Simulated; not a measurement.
# PbCsBr3, PBEsol with spin-orbit coupling: a self-consistent calculation at fixed positions

Program: an electronic-structure code (development build), plane waves with its own PAW datasets. The cell matches entry 1530681 of the Crystallography Open Database, at 1.013 times its volume per atom.

## Input

Lengths are in Å, energies in eV and positions fractional. Keys for the starting density, mixing and convergence are left out.

```yaml
crystal:
  lattice:
    - [5.629585, 0.0, 0.0]
    - [0.0, 5.629585, 0.0]
    - [0.0, 0.0, 5.629585]
  atoms:
    - { symbol: Pb, position: [0.5, 0.5, 0.5] }
    - { symbol: Cs, position: [0.0, 0.0, 0.0] }
    - { symbol: Br, position: [0.0, 0.5, 0.5] }
    - { symbol: Br, position: [0.5, 0.0, 0.5] }
    - { symbol: Br, position: [0.5, 0.5, 0.0] }
kpoints:
  mp_grid: { grid: [3, 3, 3], shift: [0.0, 0.0, 0.0] }
magnetization:
  noncollinear: true
  spin_orbit: true
scf:
  occupations: { method: cold, width: 0.0131 }
hamiltonian:
  pseudopotentials: { kind: paw_fr }
  xc: pbesol
basis:
  ecutwfc: 420
```

## Result

- Free energy: -25599.2487 eV per cell, -5119.8497 eV per atom (its zero depends on the PAW datasets)
- Energy extrapolated to zero smearing: -25599.2487 eV per cell
- Valence electrons: 44
- k-points at the start of the run: 4
- Spin: spinor wavefunctions, with every site's spin moment under 0.01 μB

Electrons near each atom are the smooth valence density's integral over a sphere (radii in Å: Pb 1.40, Cs 1.40, Br 1.40). The spheres may overlap, only waves up to 11 Å⁻¹ are summed, and the values aren't ionic charges.

| Atom | Electrons |
|---|---|
| Pb 1 | 12.03 |
| Cs 2 | 6.66 |
| Br 3 | 6.10 |
| Br 4 | 6.10 |
| Br 5 | 6.10 |

Long-wave Fourier components of the smooth valence density, as its integral over the cell times exp(-iG·r), in electrons:

| h k l | d, Å | Re | Im |
|---|---|---|---|
| 0 0 1 | 5.630 | -10.5 | 0.00 |
| 0 1 0 | 5.630 | -10.5 | 0.00 |
| 1 0 0 | 5.630 | -10.5 | 0.00 |
| 0 1 1 | 3.981 | 9.74 | 0.00 |
| 0 1 -1 | 3.981 | 9.74 | 0.00 |
| 1 0 1 | 3.981 | 9.74 | 0.00 |
| 1 0 -1 | 3.981 | 9.74 | 0.00 |
| 1 1 0 | 3.981 | 9.74 | 0.00 |
| 1 -1 0 | 3.981 | 9.74 | 0.00 |
| 1 1 1 | 3.250 | 5.28 | 0.00 |
| 1 1 -1 | 3.250 | 5.28 | 0.00 |
| 1 -1 1 | 3.250 | 5.28 | 0.00 |
| 1 -1 -1 | 3.250 | 5.28 | 0.00 |
| 0 0 2 | 2.815 | 17.1 | 0.00 |

This state isn't known to be the ground state.
